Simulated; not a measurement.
# O8S2Cd2, a composed functional: a self-consistent calculation at fixed positions

Program: an electronic-structure code (development build), plane waves with its own PAW datasets. The cell is strained, with displaced atoms. It was generated, and needn't be a real material.

## Input

Lengths are in Å, energies in eV and positions fractional. Keys for the starting density, mixing and convergence are left out.

```yaml
crystal:
  lattice:
    - [4.62946, -0.046572, 0.027163]
    - [-0.046779, 4.666965, -0.012022]
    - [0.037915, -0.016706, 6.170844]
  atoms:
    - { symbol: O, position: [0.339993, 0.665547, 0.007638] }
    - { symbol: O, position: [0.652576, 0.169885, 0.489037] }
    - { symbol: S, position: [0.669486, 0.735948, 0.986117] }
    - { symbol: S, position: [0.33728, 0.232244, 0.500633] }
    - { symbol: O, position: [0.69508, 0.023531, 0.998544] }
    - { symbol: O, position: [0.305344, 0.536694, 0.497965] }
    - { symbol: Cd, position: [0.129354, 0.248125, 0.988789] }
    - { symbol: Cd, position: [0.85598, 0.75926, 0.50047] }
    - { symbol: O, position: [0.804873, 0.59635, 0.174152] }
    - { symbol: O, position: [0.819467, 0.615066, 0.831547] }
    - { symbol: O, position: [0.20335, 0.113199, 0.67722] }
    - { symbol: O, position: [0.197005, 0.099295, 0.319955] }
kpoints:
  mp_grid: { grid: [4, 4, 3], shift: [0.0, 0.5, 0.0] }
magnetization:
  spin_polarized: false
scf:
  occupations: { method: fermi_dirac, width: 0.011 }
  lower_state_search: "off"
hamiltonian:
  pseudopotentials: { kind: paw }
  xc: { exchange: r2scan, correlation: pbesol }
basis:
  ecutwfc: 500
```

## Result

- Free energy: -22924.9979 eV per cell, -1910.4165 eV per atom (its zero depends on the PAW datasets)
- Energy extrapolated to zero smearing: -22924.9979 eV per cell
- Valence electrons: 100
- k-points at the start of the run: 24
- Spin: not polarised

Electrons near each atom are the smooth valence density's integral over a sphere (radii in Å: O 0.95, S 1.32, Cd 1.40). The spheres may overlap, only waves up to 11 Å⁻¹ are summed, and the values aren't ionic charges.

| Atom | Electrons |
|---|---|
| O 1 | 5.91 |
| O 2 | 6.00 |
| S 3 | 11.55 |
| S 4 | 11.25 |
| O 5 | 6.22 |
| O 6 | 6.07 |
| Cd 7 | 18.76 |
| Cd 8 | 18.67 |
| O 9 | 6.05 |
| O 10 | 6.32 |
| O 11 | 6.24 |
| O 12 | 6.11 |

Long-wave Fourier components of the smooth valence density, as the integral over the cell of the density times exp(-iG·r), in electrons:

| h k l | d, Å | Re | Im |
|---|---|---|---|
| 0 0 1 | 6.170 | 0.42 | 0.77 |
| 0 1 0 | 4.666 | 1.13 | 0.35 |
| 1 0 0 | 4.628 | 15.4 | 0.61 |
| 0 1 -1 | 3.731 | -4.22 | -11.8 |
| 1 0 1 | 3.724 | 2.61 | -6.86 |
| 0 1 1 | 3.713 | -2.93 | -11.4 |
| 1 0 -1 | 3.682 | 1.04 | -9.09 |
| 1 -1 0 | 3.320 | 28.5 | -0.81 |
| 1 1 0 | 3.254 | -28.0 | -1.63 |
| 0 0 2 | 3.085 | 39.3 | 2.68 |
| 1 -1 1 | 2.938 | -4.05 | 22.2 |
| 1 -1 -1 | 2.909 | -2.42 | 19.2 |
| 1 1 1 | 2.884 | -2.54 | -23.8 |
| 1 1 -1 | 2.872 | -2.55 | -19.6 |

This state isn't known to be the ground state.
